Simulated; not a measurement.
# Cl4Be2, PBE: a self-consistent calculation at fixed positions

Program: an electronic-structure code (development build), plane waves with its own PAW datasets. The cell is a slab in vacuum. It was generated, and needn't be a real material.

## Input

Lengths are in Å, energies in eV and positions fractional. Keys for the starting density, mixing and convergence are left out.

```yaml
crystal:
  lattice:
    - [9.774622, 0.0, 0.0]
    - [1.283569, 4.731771, 0.0]
    - [0.0, 0.0, 12.944238]
  atoms:
    - { symbol: Cl, position: [0.497169, 0.713566, 0.115561] }
    - { symbol: Cl, position: [0.171902, 0.902189, 0.170256] }
    - { symbol: Cl, position: [0.930694, 0.51764, 0.048824] }
    - { symbol: Cl, position: [0.286299, 0.312121, 0.039731] }
    - { symbol: Be, position: [0.334872, 0.046271, 0.143521] }
    - { symbol: Be, position: [0.338021, 0.602314, 0.129316] }
kpoints:
  mp_grid: { grid: [2, 4, 1], shift: [0.5, 0.5, 0.0] }
magnetization:
  spin_polarized: false
scf:
  occupations: { method: fermi_dirac }
  lower_state_search: "off"
hamiltonian:
  pseudopotentials: { kind: paw }
  xc: pbe
basis:
  ecutwfc: 420
```

## Result

- Free energy: -4507.0981 eV per cell, -751.1830 eV per atom (its zero depends on the PAW datasets)
- Energy extrapolated to zero smearing: -4507.0207 eV per cell
- Valence electrons: 32
- k-points at the start of the run: 4
- Spin: not polarised

Electrons near each atom are the smooth valence density's integral over a sphere (radii in Å: Cl 1.28, Be 1.31). The spheres may overlap, only waves up to 11 Å⁻¹ are summed, and the values aren't ionic charges.

| Atom | Electrons |
|---|---|
| Cl 1 | 6.36 |
| Cl 2 | 6.30 |
| Cl 3 | 6.06 |
| Cl 4 | 6.34 |
| Be 5 | 2.84 |
| Be 6 | 2.93 |

Long-wave Fourier components of the smooth valence density, as its integral over the cell times exp(-iG·r), in electrons:

| h k l | d, Å | Re | Im |
|---|---|---|---|
| 0 0 1 | 12.944 | 23.8 | -16.7 |
| 1 0 0 | 9.434 | -0.23 | -11.9 |
| 1 0 1 | 7.624 | -7.41 | -6.37 |
| 1 0 -1 | 7.624 | 7.62 | -8.86 |
| 0 0 2 | 6.472 | 7.54 | -20.2 |
| 1 0 2 | 5.337 | -6.28 | 2.30 |
| 1 0 -2 | 5.337 | 8.88 | -1.96 |
| 1 1 0 | 4.758 | -3.27 | -6.55 |
| 0 1 0 | 4.732 | -4.17 | 4.29 |
| 2 0 0 | 4.717 | 0.10 | 4.39 |
| 1 1 1 | 4.466 | -10.9 | -6.09 |
| 1 1 -1 | 4.466 | -0.10 | -1.29 |
| 0 1 1 | 4.444 | -0.50 | 0.37 |
| 0 1 -1 | 4.444 | -10.8 | 2.28 |

This state isn't known to be the ground state.
